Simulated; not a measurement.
# Cs4Cd4Ru6, r2SCAN: a self-consistent calculation at fixed positions

Program: an electronic-structure code (development build), plane waves with its own PAW datasets. The cell is a known structure type with other elements put in, then strained and with its atoms displaced. It was generated, and needn't be a real material.

## Input

Lengths are in Å, energies in eV and positions fractional. Keys for the starting density, mixing and convergence are left out.

```yaml
crystal:
  lattice:
    - [0.023373, 4.57443, -0.001176]
    - [8.464037, -2.243432, 0.020509]
    - [-0.966137, 2.284904, -10.160101]
  atoms:
    - { symbol: Cs, position: [0.265473, 0.85939, 0.335219] }
    - { symbol: Cs, position: [0.723282, 0.138921, 0.674854] }
    - { symbol: Cs, position: [0.398579, 0.738831, 0.944115] }
    - { symbol: Cs, position: [0.611031, 0.25136, 0.050755] }
    - { symbol: Cd, position: [0.050517, 0.777049, 0.693333] }
    - { symbol: Cd, position: [0.969777, 0.228598, 0.309978] }
    - { symbol: Cd, position: [0.40986, 0.475878, 0.651474] }
    - { symbol: Cd, position: [0.594778, 0.528525, 0.346783] }
    - { symbol: Ru, position: [0.066898, 0.029415, 0.875354] }
    - { symbol: Ru, position: [0.904586, 0.957641, 0.133365] }
    - { symbol: Ru, position: [0.150812, 0.502434, 0.194601] }
    - { symbol: Ru, position: [0.843841, 0.493489, 0.800968] }
    - { symbol: Ru, position: [0.402908, 0.232564, 0.452095] }
    - { symbol: Ru, position: [0.612997, 0.767778, 0.544349] }
kpoints:
  mp_grid: { grid: [4, 2, 2], shift: [0.0, 0.5, 0.0] }
magnetization:
  spin_polarized: false
scf:
  occupations: { method: gaussian, width: 0.1632 }
  lower_state_search: "off"
hamiltonian:
  pseudopotentials: { kind: paw }
  xc: r2scan
basis:
  ecutwfc: 500
```

## Result

- Free energy: -91137.8609 eV per cell, -6509.8472 eV per atom (its zero depends on the PAW datasets)
- Energy extrapolated to zero smearing: -91137.6196 eV per cell
- Valence electrons: 212
- k-points at the start of the run: 8
- Spin: not polarised

Electrons near each atom are the smooth valence density's integral over a sphere (radii in Å: Cs 1.40, Cd 1.40, Ru 1.40). The spheres may overlap, only waves up to 11 Å⁻¹ are summed, and the values aren't ionic charges.

| Atom | Electrons |
|---|---|
| Cs 1 | 6.72 |
| Cs 2 | 6.71 |
| Cs 3 | 6.72 |
| Cs 4 | 6.71 |
| Cd 5 | 18.88 |
| Cd 6 | 18.88 |
| Cd 7 | 18.83 |
| Cd 8 | 18.83 |
| Ru 9 | 14.87 |
| Ru 10 | 14.83 |
| Ru 11 | 14.91 |
| Ru 12 | 14.92 |
| Ru 13 | 14.94 |
| Ru 14 | 14.95 |

Long-wave Fourier components of the smooth valence density, as its integral over the cell times exp(-iG·r), in electrons:

| h k l | d, Å | Re | Im |
|---|---|---|---|
| 0 0 1 | 10.157 | -26.7 | -0.26 |
| 0 1 0 | 8.434 | -19.9 | 1.25 |
| 0 1 -1 | 6.827 | 47.8 | -0.04 |
| 0 1 1 | 6.197 | -5.81 | 0.39 |
| 0 0 2 | 5.079 | -34.1 | 1.09 |
| 0 1 -2 | 4.553 | 1.37 | -0.94 |
| 1 0 0 | 4.348 | 11.1 | 1.75 |
| 1 -1 1 | 4.327 | 11.7 | -0.12 |
| 1 0 1 | 4.302 | 36.4 | 0.50 |
| 1 -1 0 | 4.280 | 33.9 | 0.69 |
| 0 2 0 | 4.217 | 10.7 | 2.11 |
| 0 1 2 | 4.173 | 46.8 | 0.55 |
| 0 2 -1 | 4.038 | 35.1 | -0.33 |
| 0 2 1 | 3.766 | 25.1 | 1.29 |

This state isn't known to be the ground state.
